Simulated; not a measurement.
# Nb2Al2N8, PBE: a self-consistent calculation at fixed positions

Program: an electronic-structure code (development build), plane waves with its own PAW datasets. The cell is a known structure type with other elements put in, at an estimated volume. It was generated, and needn't be a real material.

## Input

Lengths are in Å, energies in eV and positions fractional. Keys for the starting density, mixing and convergence are left out.

```yaml
crystal:
  lattice:
    - [0.0, 3.794743, 0.0]
    - [6.097618, -1.897372, 0.0]
    - [1.974754, 0.0, -6.172829]
  atoms:
    - { symbol: Nb, position: [0.1055, 0.211, 0.7673] }
    - { symbol: Nb, position: [0.8945, 0.789, 0.2327] }
    - { symbol: Al, position: [0.1996, 0.3992, 0.1824] }
    - { symbol: Al, position: [0.8004, 0.6008, 0.8176] }
    - { symbol: "N", position: [0.141, 0.282, 0.474] }
    - { symbol: "N", position: [0.859, 0.718, 0.526] }
    - { symbol: "N", position: [0.262, 0.524, 0.86] }
    - { symbol: "N", position: [0.738, 0.476, 0.14] }
    - { symbol: "N", position: [0.058, 0.116, 0.134] }
    - { symbol: "N", position: [0.942, 0.884, 0.866] }
    - { symbol: "N", position: [0.64, 0.28, 0.8] }
    - { symbol: "N", position: [0.36, 0.72, 0.2] }
kpoints:
  mp_grid: { grid: [5, 3, 3], shift: [0.0, 0.5, 0.5] }
magnetization:
  spin_polarized: false
scf:
  occupations: { method: gaussian, width: 0.0146 }
  lower_state_search: "off"
hamiltonian:
  pseudopotentials: { kind: paw }
  xc: pbe
basis:
  ecutwfc: 420
```

## Result

- Free energy: -13245.8271 eV per cell, -1103.8189 eV per atom (its zero depends on the PAW datasets)
- Energy extrapolated to zero smearing: -13245.8256 eV per cell
- Valence electrons: 72
- k-points at the start of the run: 23
- Spin: not polarised

Electrons near each atom are the smooth valence density's integral over a sphere (radii in Å: Nb 1.40, Al 1.40, N 1.02). The spheres may overlap, only waves up to 11 Å⁻¹ are summed, and the values aren't ionic charges.

| Atom | Electrons |
|---|---|
| Nb 1 | 12.54 |
| Nb 2 | 12.54 |
| Al 3 | 3.98 |
| Al 4 | 3.98 |
| N 5 | 4.88 |
| N 6 | 4.88 |
| N 7 | 4.86 |
| N 8 | 4.86 |
| N 9 | 4.88 |
| N 10 | 4.88 |
| N 11 | 4.90 |
| N 12 | 4.90 |

Long-wave Fourier components of the smooth valence density, as its integral over the cell times exp(-iG·r), in electrons:

| h k l | d, Å | Re | Im |
|---|---|---|---|
| 0 0 1 | 6.173 | 9.66 | 0.00 |
| 0 1 0 | 5.808 | -3.61 | 0.00 |
| 0 1 1 | 5.071 | 18.2 | 0.00 |
| 0 1 -1 | 3.704 | -16.1 | 0.00 |
| 1 0 0 | 3.607 | 19.7 | 0.00 |
| 1 -1 0 | 3.607 | 19.7 | 0.00 |
| 1 0 1 | 3.251 | 4.84 | 0.00 |
| 1 -1 -1 | 3.251 | 4.85 | 0.00 |
| 0 1 2 | 3.152 | 0.67 | 0.00 |
| 0 0 2 | 3.086 | -15.4 | 0.00 |
| 0 2 1 | 3.004 | 9.55 | 0.00 |
| 1 0 -1 | 2.993 | -5.36 | 0.00 |
| 1 -1 1 | 2.993 | -5.37 | 0.00 |
| 0 2 0 | 2.904 | -16.3 | 0.00 |

This state isn't known to be the ground state.
